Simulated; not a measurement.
# OsMgBa2O6, PBE +U with spin-orbit coupling: a self-consistent calculation at fixed positions

Program: an electronic-structure code (development build), plane waves with its own PAW datasets. The cell is a known structure type with other elements put in, at an estimated volume. It was generated, and needn't be a real material.

## Input

Lengths are in Å, energies in eV and positions fractional. Keys for the starting density, mixing and convergence are left out.

```yaml
crystal:
  lattice:
    - [0.0, 4.03705469, 4.03705469]
    - [4.03705469, 0.0, 4.03705469]
    - [4.03705469, 4.03705469, 0.0]
  atoms:
    - { symbol: Os, position: [0.0, 0.0, 0.0] }
    - { symbol: Mg, position: [0.5, 0.5, 0.5] }
    - { symbol: Ba, position: [0.25, 0.25, 0.25] }
    - { symbol: Ba, position: [0.75, 0.75, 0.75] }
    - { symbol: O, position: [0.760090606, 0.239909394, 0.239909394] }
    - { symbol: O, position: [0.239909394, 0.760090606, 0.760090606] }
    - { symbol: O, position: [0.239909394, 0.760090606, 0.239909394] }
    - { symbol: O, position: [0.760090606, 0.239909394, 0.760090606] }
    - { symbol: O, position: [0.239909394, 0.239909394, 0.760090606] }
    - { symbol: O, position: [0.760090606, 0.760090606, 0.239909394] }
kpoints:
  mp_grid: { grid: [4, 4, 4], shift: [0.0, 0.0, 0.0] }
magnetization:
  noncollinear: true
  spin_orbit: true
scf:
  occupations: { method: fermi_dirac }
hamiltonian:
  pseudopotentials: { kind: paw_fr }
  xc: pbe
  hubbard:
    projectors: all-electron-ortho-atomic
    sites: [{ species: Os, l: d, u_eff: 3.68 }]
    double_counting: amf
basis:
  ecutwfc: 420
```

## Result

- Free energy: -28658.8041 eV per cell, -2865.8804 eV per atom (its zero depends on the PAW datasets)
- Energy extrapolated to zero smearing: -28658.7495 eV per cell
- Valence electrons: 82
- k-points at the start of the run: 36 (the crystal's symmetry wasn't imposed)
- Spin: spinor wavefunctions, with every site's spin moment under 0.01 μB

Electrons near each atom are the smooth valence density's integral over a sphere (radii in Å: Os 1.40, Mg 1.40, Ba 1.40, O 0.95). The spheres may overlap, only waves up to 11 Å⁻¹ are summed, and the values aren't ionic charges.

| Atom | Electrons |
|---|---|
| Os 1 | 15.69 |
| Mg 2 | 9.54 |
| Ba 3 | 7.41 |
| Ba 4 | 7.41 |
| O 5 | 5.72 |
| O 6 | 5.72 |
| O 7 | 5.72 |
| O 8 | 5.72 |
| O 9 | 5.72 |
| O 10 | 5.72 |

Eigenvalues of the Hubbard occupation matrices (spin and orbital together):

- Os 1 5d: 0.43 0.43 0.44 0.44 0.44 0.44 0.63 0.63 0.92 0.92

Long-wave Fourier components of the smooth valence density, as its integral over the cell times exp(-iG·r), in electrons:

| h k l | d, Å | Re | Im |
|---|---|---|---|
| 0 0 1 | 4.662 | 5.82 | 0.00 |
| 0 1 0 | 4.662 | 5.82 | 0.00 |
| 1 0 0 | 4.662 | 5.82 | 0.00 |
| 1 1 1 | 4.662 | 5.81 | 0.00 |
| 0 1 1 | 4.037 | 18.9 | 0.00 |
| 1 0 1 | 4.037 | 18.9 | 0.00 |
| 1 1 0 | 4.037 | 18.9 | 0.00 |
| 1 2 1 | 2.855 | 12.9 | 0.00 |
| 2 1 1 | 2.855 | 12.9 | 0.00 |
| 0 1 -1 | 2.855 | 13.0 | 0.00 |
| 1 0 -1 | 2.855 | 13.0 | 0.00 |
| 1 1 2 | 2.855 | 12.9 | 0.00 |
| 1 -1 0 | 2.855 | 13.0 | 0.00 |
| 1 1 -1 | 2.434 | 0.03 | 0.00 |

A later search on this cell and these settings reached a state 22 meV per atom lower, so the state above isn't the ground state.
